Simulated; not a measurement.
# Br6Cr2Cs2, PBE: a self-consistent calculation at fixed positions

Program: an electronic-structure code (development build), plane waves with its own PAW datasets. The cell matches entry 2107039 of the Crystallography Open Database, at 1.008 times its volume per atom.

## Input

Lengths are in Å, energies in eV and positions fractional. Keys for the starting density, mixing and convergence are left out.

```yaml
crystal:
  lattice:
    - [3.803724, 6.588243, 0.0]
    - [-3.803724, 6.588243, 0.0]
    - [0.0, 0.0, 6.522675]
  atoms:
    - { symbol: Br, position: [0.1614, 0.6772, 0.2715] }
    - { symbol: Br, position: [0.3228, 0.8386, 0.7715] }
    - { symbol: Br, position: [0.1614, 0.1614, 0.2715] }
    - { symbol: Br, position: [0.8386, 0.3228, 0.7715] }
    - { symbol: Br, position: [0.6772, 0.1614, 0.2715] }
    - { symbol: Br, position: [0.8386, 0.8386, 0.7715] }
    - { symbol: Cr, position: [0.0, 0.0, 0.9954] }
    - { symbol: Cr, position: [0.0, 0.0, 0.4954] }
    - { symbol: Cs, position: [0.3333, 0.3334, 0.75] }
    - { symbol: Cs, position: [0.6666, 0.6667, 0.25] }
kpoints:
  mp_grid: { grid: [3, 3, 3], shift: [0.0, 0.0, 0.0] }
magnetization:
  spin_polarized: false
scf:
  occupations: { method: fermi_dirac }
  lower_state_search: "off"
hamiltonian:
  pseudopotentials: { kind: paw }
  xc: pbe
basis:
  ecutwfc: 420
```

## Result

- Free energy: -34804.0288 eV per cell, -3480.4029 eV per atom (its zero depends on the PAW datasets)
- Energy extrapolated to zero smearing: -34803.7638 eV per cell
- Valence electrons: 88
- k-points at the start of the run: 10
- Spin: not polarised

Electrons near each atom are the smooth valence density's integral over a sphere (radii in Å: Br 1.40, Cr 1.40, Cs 1.40). The spheres may overlap, only waves up to 11 Å⁻¹ are summed, and the values aren't ionic charges.

| Atom | Electrons |
|---|---|
| Br 1 | 6.08 |
| Br 2 | 6.08 |
| Br 3 | 6.08 |
| Br 4 | 6.08 |
| Br 5 | 6.08 |
| Br 6 | 6.08 |
| Cr 7 | 12.97 |
| Cr 8 | 12.97 |
| Cs 9 | 6.68 |
| Cs 10 | 6.68 |

Long-wave Fourier components of the smooth valence density, as the integral over the cell of the density times exp(-iG·r), in electrons:

| h k l | d, Å | Re | Im |
|---|---|---|---|
| 1 0 0 | 6.588 | 25.6 | 0.00 |
| 0 1 0 | 6.588 | 25.6 | 0.00 |
| 1 1 0 | 6.588 | 25.6 | 0.00 |
| 1 0 1 | 4.635 | 1.66 | 1.07 |
| 1 0 -1 | 4.635 | -1.66 | 1.07 |
| 0 1 1 | 4.635 | 1.66 | 1.07 |
| 0 1 -1 | 4.635 | -1.66 | 1.07 |
| 1 1 1 | 4.635 | -1.67 | -1.07 |
| 1 1 -1 | 4.635 | 1.67 | -1.07 |
| 1 -1 0 | 3.804 | 21.8 | 0.01 |
| 2 1 0 | 3.804 | 21.8 | 0.00 |
| 1 2 0 | 3.804 | 21.8 | 0.00 |
| 2 0 0 | 3.294 | 6.20 | 0.00 |
| 0 2 0 | 3.294 | 6.20 | 0.00 |

This state isn't known to be the ground state. Spin polarisation was switched off, and a magnetic state may lie much lower.
